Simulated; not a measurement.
# Pr2Lu2Se6MgI2O2H4, PBE: a self-consistent calculation at fixed positions

Program: an electronic-structure code (development build), plane waves with its own PAW datasets. The cell is a stack of two films. It was generated, and needn't be a real material.

## Input

Lengths are in Å, energies in eV and positions fractional. Keys for the starting density, mixing and convergence are left out.

```yaml
crystal:
  lattice:
    - [6.292623, 0.07637, 0.101009]
    - [0.714337, -3.738326, 0.017602]
    - [0.267213, -0.023813, 16.599484]
  atoms:
    - { symbol: Pr, position: [0.55767, 0.888095, 0.05327] }
    - { symbol: Pr, position: [0.561809, 0.378689, 0.357719] }
    - { symbol: Lu, position: [0.045381, 0.135655, 0.208445] }
    - { symbol: Lu, position: [0.040818, 0.155222, 0.498404] }
    - { symbol: Se, position: [0.352423, 0.53637, 0.159511] }
    - { symbol: Se, position: [0.783071, 0.768119, 0.465424] }
    - { symbol: Se, position: [0.779365, 0.792524, 0.241752] }
    - { symbol: Se, position: [0.341092, 0.49531, 0.533647] }
    - { symbol: Se, position: [0.889821, 0.228884, 0.056813] }
    - { symbol: Se, position: [0.241467, 0.021015, 0.354871] }
    - { symbol: Mg, position: [0.13455, 0.046335, 0.796844] }
    - { symbol: I, position: [0.329579, 0.560459, 0.875396] }
    - { symbol: I, position: [0.919268, 0.587143, 0.712155] }
    - { symbol: O, position: [0.407304, 0.041689, 0.711632] }
    - { symbol: O, position: [0.842038, 0.148084, 0.869611] }
    - { symbol: H, position: [0.550501, 0.998071, 0.728879] }
    - { symbol: H, position: [0.393518, 0.013806, 0.653621] }
    - { symbol: H, position: [0.691234, 0.094958, 0.866031] }
    - { symbol: H, position: [0.880013, 0.123254, 0.943223] }
kpoints:
  mp_grid: { grid: [3, 5, 1], shift: [0.0, 0.0, 0.0] }
magnetization:
  spin_polarized: false
scf:
  occupations: { method: fermi_dirac }
  lower_state_search: "off"
hamiltonian:
  pseudopotentials: { kind: paw }
  xc: pbe
basis:
  ecutwfc: 420
```

## Result

- Free energy: -94311.9278 eV per cell, -4963.7857 eV per atom (its zero depends on the PAW datasets)
- Energy extrapolated to zero smearing: -94311.4374 eV per cell
- Valence electrons: 232
- k-points at the start of the run: 8
- Spin: not polarised

Electrons near each atom are the smooth valence density's integral over a sphere (radii in Å: Pr 1.40, Lu 1.40, Se 1.40, Mg 1.40, I 1.40, O 0.95, H 0.66). The spheres may overlap, only waves up to 11 Å⁻¹ are summed, and the values aren't ionic charges.

| Atom | Electrons |
|---|---|
| Pr 1 | 10.52 |
| Pr 2 | 10.50 |
| Lu 3 | 23.11 |
| Lu 4 | 23.10 |
| Se 5 | 15.22 |
| Se 6 | 15.29 |
| Se 7 | 15.34 |
| Se 8 | 15.09 |
| Se 9 | 15.23 |
| Se 10 | 15.30 |
| Mg 11 | 9.29 |
| I 12 | 15.25 |
| I 13 | 15.22 |
| O 14 | 6.03 |
| O 15 | 5.80 |
| H 16 | 1.12 |
| H 17 | 1.00 |
| H 18 | 0.95 |
| H 19 | 0.63 |

Long-wave Fourier components of the smooth valence density, as its integral over the cell times exp(-iG·r), in electrons:

| h k l | d, Å | Re | Im |
|---|---|---|---|
| 0 0 1 | 16.593 | -16.5 | -34.7 |
| 0 0 2 | 8.296 | -4.46 | -0.43 |
| 1 0 0 | 6.193 | 34.1 | -14.8 |
| 1 0 1 | 5.862 | -3.62 | 4.61 |
| 1 0 -1 | 5.744 | -18.1 | 10.7 |
| 0 0 3 | 5.531 | -49.6 | -10.2 |
| 1 0 2 | 5.038 | -0.60 | -4.17 |
| 1 0 -2 | 4.891 | -14.6 | 16.5 |
| 1 0 3 | 4.190 | -11.9 | 24.1 |
| 0 0 4 | 4.148 | 31.4 | 8.51 |
| 1 0 -3 | 4.063 | -38.1 | 21.8 |
| 0 1 0 | 3.747 | 13.6 | -15.3 |
| 0 1 1 | 3.657 | -10.1 | -20.8 |
| 0 1 -1 | 3.652 | 4.62 | 16.0 |

This state isn't known to be the ground state.
